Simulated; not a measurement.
# Br3, PBE: a self-consistent calculation at fixed positions

Program: an electronic-structure code (development build), plane waves with its own PAW datasets. The cell is a known structure type with other elements put in, at an estimated volume. It was generated, and needn't be a real material.

## Input

Lengths are in Å, energies in eV and positions fractional. Keys for the starting density, mixing and convergence are left out.

```yaml
crystal:
  lattice:
    - [4.56054, 0.0, 0.0]
    - [-2.280265, 3.949546, 0.0]
    - [0.0, 0.0, 5.182844]
  atoms:
    - { symbol: Br, position: [0.217, 0.0, 0.16667] }
    - { symbol: Br, position: [0.0, 0.217, 0.83334] }
    - { symbol: Br, position: [0.783, 0.783, 0.5] }
kpoints:
  mp_grid: { grid: [5, 5, 4], shift: [0.0, 0.0, 0.5] }
magnetization:
  spin_polarized: false
scf:
  occupations: { method: methfessel_paxton, width: 0.099 }
  lower_state_search: "off"
hamiltonian:
  pseudopotentials: { kind: paw }
  xc: pbe
basis:
  ecutwfc: 420
```

## Result

- Free energy: -8346.7748 eV per cell, -2782.2583 eV per atom (its zero depends on the PAW datasets)
- Energy extrapolated to zero smearing: -8346.7753 eV per cell
- Valence electrons: 21
- k-points at the start of the run: 14
- Spin: not polarised

Electrons near each atom are the smooth valence density's integral over a sphere (radii in Å: Br 1.40). The spheres may overlap, only waves up to 11 Å⁻¹ are summed, and the values aren't ionic charges.

| Atom | Electrons |
|---|---|
| Br 1 | 6.05 |
| Br 2 | 6.05 |
| Br 3 | 6.05 |

Long-wave Fourier components of the smooth valence density, as its integral over the cell times exp(-iG·r), in electrons:

| h k l | d, Å | Re | Im |
|---|---|---|---|
| 0 1 0 | 3.950 | 5.76 | 0.00 |
| 1 0 0 | 3.950 | 5.76 | 0.00 |
| 1 -1 0 | 3.950 | 5.76 | 0.00 |
| 0 1 1 | 3.141 | 3.76 | -6.50 |
| 0 1 -1 | 3.141 | -1.30 | -2.26 |
| 1 0 1 | 3.141 | -1.30 | -2.26 |
| 1 0 -1 | 3.141 | 3.76 | -6.50 |
| 1 -1 1 | 3.141 | -7.51 | 0.00 |
| 1 -1 -1 | 3.141 | 2.61 | 0.00 |
| 1 1 0 | 2.280 | -0.62 | -1.99 |
| 2 -1 0 | 2.280 | -0.62 | 1.99 |
| 1 -2 0 | 2.280 | -0.62 | -1.99 |
| 0 1 2 | 2.167 | 0.64 | 1.11 |
| 0 1 -2 | 2.167 | -1.47 | 2.55 |

This state isn't known to be the ground state.
